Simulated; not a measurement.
# CrSe2K, HSE06: a self-consistent calculation at fixed positions

Program: an electronic-structure code (development build), plane waves with its own PAW datasets. The cell is a crystal's, with a point defect. It was generated, and needn't be a real material.

## Input

Lengths are in Å, energies in eV and positions fractional. Keys for the starting density, mixing and convergence are left out.

```yaml
crystal:
  lattice:
    - [0.024082, 3.839022, 0.009813]
    - [3.312588, -1.898654, -0.002969]
    - [-1.098927, 1.893486, -7.400436]
  atoms:
    - { symbol: Cr, position: [0.777086, 0.729321, 0.185128], spin: 3.0 }
    - { symbol: Se, position: [0.221416, 0.280976, 0.816363] }
    - { symbol: Se, position: [0.494318, 0.003859, 0.017028] }
    - { symbol: K, position: [0.98337, 0.498259, 0.499377] }
kpoints:
  mp_grid: { grid: [3, 3, 1], shift: [0, 0, 0] }
magnetization:
  spin_polarized: true
scf:
  occupations: { method: fermi_dirac }
hamiltonian:
  pseudopotentials: { kind: paw }
  xc: hse06
basis:
  ecutwfc: 420
```

## Result

The hybrid ran on the mesh above. Its free energy and density were then corrected to a 5×6×3 mesh, by adding the change that a PBE run showed between the two meshes.

- Free energy: -15855.0544 eV per cell, -3963.7636 eV per atom (its zero depends on the PAW datasets)
- Valence electrons: 55
- k-points at the start of the run: 5
- Spin: collinear
- Total spin moment of the cell: about 3.1 μB

Electrons near each atom are the smooth valence density's integral over a sphere (radii in Å: Cr 1.40, Se 1.40, K 1.40). The spheres may overlap, only waves up to 11 Å⁻¹ are summed, and the values aren't ionic charges. The spin moments are the program's own, from other spheres that don't overlap.

| Atom | Electrons | Spin moment, μB |
|---|---|---|
| Cr 1 | 13.13 | 3.79 |
| Se 2 | 15.01 | -0.60 |
| Se 3 | 15.14 | -0.43 |
| K 4 | 7.89 | 0.03 |

Long-wave Fourier components of the smooth valence density, as its integral over the cell times exp(-iG·r), in electrons:

| h k l | d, Å | Re | Im |
|---|---|---|---|
| 0 0 1 | 7.405 | 18.1 | 0.20 |
| 0 0 2 | 3.702 | 2.10 | -1.42 |
| 1 0 0 | 3.308 | -2.32 | -1.41 |
| 0 1 0 | 3.287 | 2.52 | -1.81 |
| 1 -1 1 | 3.269 | -4.48 | 2.70 |
| 1 0 1 | 3.196 | 3.98 | -0.04 |
| 0 1 -1 | 3.186 | -3.89 | 1.25 |
| 1 -1 0 | 3.172 | 3.33 | -0.02 |
| 1 0 -1 | 2.870 | -31.7 | -2.94 |
| 0 1 1 | 2.851 | 31.7 | -2.69 |
| 1 -1 2 | 2.836 | -32.4 | 1.30 |
| 1 0 2 | 2.665 | 5.95 | 3.32 |
| 0 1 -2 | 2.663 | -6.16 | 3.22 |
| 1 -1 -1 | 2.658 | 7.38 | -1.73 |

This state isn't known to be the ground state.
